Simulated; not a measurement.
# Ba2Tb2F12, r2SCAN: a self-consistent calculation at fixed positions

Program: an electronic-structure code (development build), plane waves with its own PAW datasets. The cell matches entry 2006096 of the Crystallography Open Database, at 1.042 times its volume per atom.

## Input

Lengths are in Å, energies in eV and positions fractional. Keys for the starting density, mixing and convergence are left out.

```yaml
crystal:
  lattice:
    - [3.93414876, 5.83608486, 0.0]
    - [3.93414876, -5.83608486, 0.0]
    - [0.0, 0.0, -5.59976221]
  atoms:
    - { symbol: Ba, position: [0.25, 0.75, 0.55642] }
    - { symbol: Ba, position: [0.75, 0.25, 0.44358] }
    - { symbol: Tb, position: [0.25, 0.25, 0.0] }
    - { symbol: Tb, position: [0.75, 0.75, 0.0] }
    - { symbol: F, position: [0.43, 0.57, 0.8443] }
    - { symbol: F, position: [0.07, 0.93, 0.8443] }
    - { symbol: F, position: [0.57, 0.43, 0.1557] }
    - { symbol: F, position: [0.93, 0.07, 0.1557] }
    - { symbol: F, position: [0.6779, 0.9341, 0.7459] }
    - { symbol: F, position: [0.8221, 0.5659, 0.7459] }
    - { symbol: F, position: [0.9341, 0.6779, 0.2541] }
    - { symbol: F, position: [0.5659, 0.8221, 0.2541] }
    - { symbol: F, position: [0.3221, 0.0659, 0.2541] }
    - { symbol: F, position: [0.1779, 0.4341, 0.2541] }
    - { symbol: F, position: [0.0659, 0.3221, 0.7459] }
    - { symbol: F, position: [0.4341, 0.1779, 0.7459] }
kpoints:
  mp_grid: { grid: [3, 3, 3], shift: [0.0, 0.0, 0.5] }
magnetization:
  spin_polarized: false
scf:
  occupations: { method: fermi_dirac, width: 0.1091 }
  lower_state_search: standard
hamiltonian:
  pseudopotentials: { kind: paw }
  xc: r2scan
basis:
  ecutwfc: 500
```

## Result

- Free energy: -41572.9597 eV per cell, -2598.3100 eV per atom (its zero depends on the PAW datasets)
- Energy extrapolated to zero smearing: -41572.6725 eV per cell
- Valence electrons: 142
- k-points at the start of the run: 14 (the crystal's symmetry wasn't imposed)
- Spin: not polarised

Electrons near each atom are the smooth valence density's integral over a sphere (radii in Å: Ba 1.40, Tb 1.40, F 0.96). The spheres may overlap, only waves up to 11 Å⁻¹ are summed, and the values aren't ionic charges.

| Atom | Electrons |
|---|---|
| Ba 1 | 7.31 |
| Ba 2 | 7.31 |
| Tb 3 | 16.92 |
| Tb 4 | 16.92 |
| F 5 | 6.74 |
| F 6 | 6.74 |
| F 7 | 6.74 |
| F 8 | 6.74 |
| F 9 | 6.71 |
| F 10 | 6.72 |
| F 11 | 6.72 |
| F 12 | 6.71 |
| F 13 | 6.72 |
| F 14 | 6.71 |
| F 15 | 6.71 |
| F 16 | 6.72 |

Long-wave Fourier components of the smooth valence density, as its integral over the cell times exp(-iG·r), in electrons:

| h k l | d, Å | Re | Im |
|---|---|---|---|
| 1 -1 0 | 5.836 | 32.6 | 0.01 |
| 0 0 1 | 5.600 | 31.9 | 0.00 |
| 0 1 1 | 4.249 | -0.19 | 0.00 |
| 0 1 -1 | 4.249 | 0.19 | 0.00 |
| 1 0 1 | 4.249 | 0.19 | 0.00 |
| 1 0 -1 | 4.249 | -0.19 | 0.00 |
| 1 -1 1 | 4.041 | 46.0 | 0.02 |
| 1 -1 -1 | 4.041 | 46.0 | 0.02 |
| 1 1 0 | 3.934 | -29.8 | 0.00 |
| 0 2 0 | 3.262 | -16.1 | 0.01 |
| 2 0 0 | 3.262 | -16.1 | -0.01 |
| 1 1 1 | 3.219 | -17.6 | 0.00 |
| 1 1 -1 | 3.219 | -17.6 | 0.00 |
| 1 -2 1 | 2.960 | 5.24 | 0.00 |

This state isn't known to be the ground state.
